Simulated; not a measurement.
# Cu2O4H2, PBE +U with spin-orbit coupling: a self-consistent calculation at fixed positions

Program: an electronic-structure code (development build), plane waves with its own PAW datasets. The cell is a known structure type with other elements put in, at an estimated volume. It was generated, and needn't be a real material.

## Input

Lengths are in Å, energies in eV and positions fractional. Keys for the starting density, mixing and convergence are left out.

```yaml
crystal:
  lattice:
    - [4.906857, 0.0, 0.0]
    - [0.0, 4.362098, 0.0]
    - [0.0, 0.0, 2.983587]
  atoms:
    - { symbol: Cu, position: [0.0, 0.2384, 0.0], spin: 1, spin_axis: [1.0, 0.0, 0.0] }
    - { symbol: Cu, position: [0.5, 0.7616, 0.5], spin: 1, spin_axis: [-0.5, 0.86602, 0.0] }
    - { symbol: O, position: [0.3205, 0.4816, 0.0] }
    - { symbol: O, position: [0.8205, 0.5184, 0.5] }
    - { symbol: O, position: [0.6207, 0.9925, 0.0] }
    - { symbol: O, position: [0.1207, 0.0075, 0.5] }
    - { symbol: H, position: [0.5093, 0.2044, 0.0] }
    - { symbol: H, position: [0.0093, 0.7956, 0.5] }
kpoints:
  mp_grid: { grid: [4, 4, 6], shift: [0.5, 0.5, 0.0] }
magnetization:
  noncollinear: true
  spin_orbit: true
scf:
  occupations: { method: fermi_dirac }
hamiltonian:
  pseudopotentials: { kind: paw_fr }
  xc: pbe
  hubbard:
    projectors: all-electron-ortho-atomic
    sites: [{ species: Cu, l: d, u_eff: 6.53 }]
basis:
  ecutwfc: 420
```

## Result

- Free energy: -15543.0299 eV per cell, -1942.8787 eV per atom (its zero depends on the PAW datasets)
- Energy extrapolated to zero smearing: -15543.0069 eV per cell
- Valence electrons: 64
- k-points at the start of the run: 48
- Spin: spinor wavefunctions
- Total spin moment of the cell: about (0.0, -0.1, 0.0) μB

Electrons near each atom are the smooth valence density's integral over a sphere (radii in Å: Cu 1.40, O 0.95, H 0.66). The spheres may overlap, only waves up to 11 Å⁻¹ are summed, and the values aren't ionic charges. The spin moments are the program's own, under a smooth weight round each atom that overlaps its neighbours', so an atom can show some of a neighbour's spin and they needn't add up to the total.

| Atom | Electrons | Spin moment (x, y, z), μB |
|---|---|---|
| Cu 1 | 19.32 | 0.65, -0.24, 0.00 |
| Cu 2 | 19.32 | -0.66, 0.21, 0.00 |
| O 3 | 5.55 | -0.14, 0.03, 0.00 |
| O 4 | 5.55 | 0.13, -0.06, 0.00 |
| O 5 | 5.79 | -0.17, 0.05, 0.00 |
| O 6 | 5.79 | 0.17, -0.06, 0.00 |
| H 7 | 0.87 | -0.09, 0.02, 0.00 |
| H 8 | 0.87 | 0.09, -0.04, 0.00 |

Eigenvalues of the Hubbard occupation matrices (spin and orbital together):

- Cu 1 3d: 0.65 0.66 0.97 0.98 0.99 0.99 0.99 1.00 1.00 1.00
- Cu 2 3d: 0.65 0.66 0.97 0.98 0.99 0.99 0.99 1.00 1.00 1.00

Long-wave Fourier components of the smooth valence density, as its integral over the cell times exp(-iG·r), in electrons:

| h k l | d, Å | Re | Im |
|---|---|---|---|
| 0 1 0 | 4.362 | 2.80 | 0.00 |
| 1 1 0 | 3.260 | -1.19 | -28.5 |
| 1 -1 0 | 3.260 | 1.19 | 28.5 |
| 1 0 1 | 2.549 | 16.7 | -1.60 |
| 1 0 -1 | 2.549 | 16.7 | -1.60 |
| 0 1 1 | 2.463 | 0.00 | -27.3 |
| 0 1 -1 | 2.463 | 0.00 | -27.3 |
| 2 0 0 | 2.453 | 22.5 | -1.83 |
| 1 1 1 | 2.201 | -0.52 | 10.7 |
| 1 1 -1 | 2.201 | -0.52 | 10.7 |
| 1 -1 1 | 2.201 | -0.52 | 10.7 |
| 1 -1 -1 | 2.201 | -0.52 | 10.7 |
| 0 2 0 | 2.181 | -11.3 | 0.00 |
| 2 1 0 | 2.138 | 6.37 | -11.6 |

This state isn't known to be the ground state.
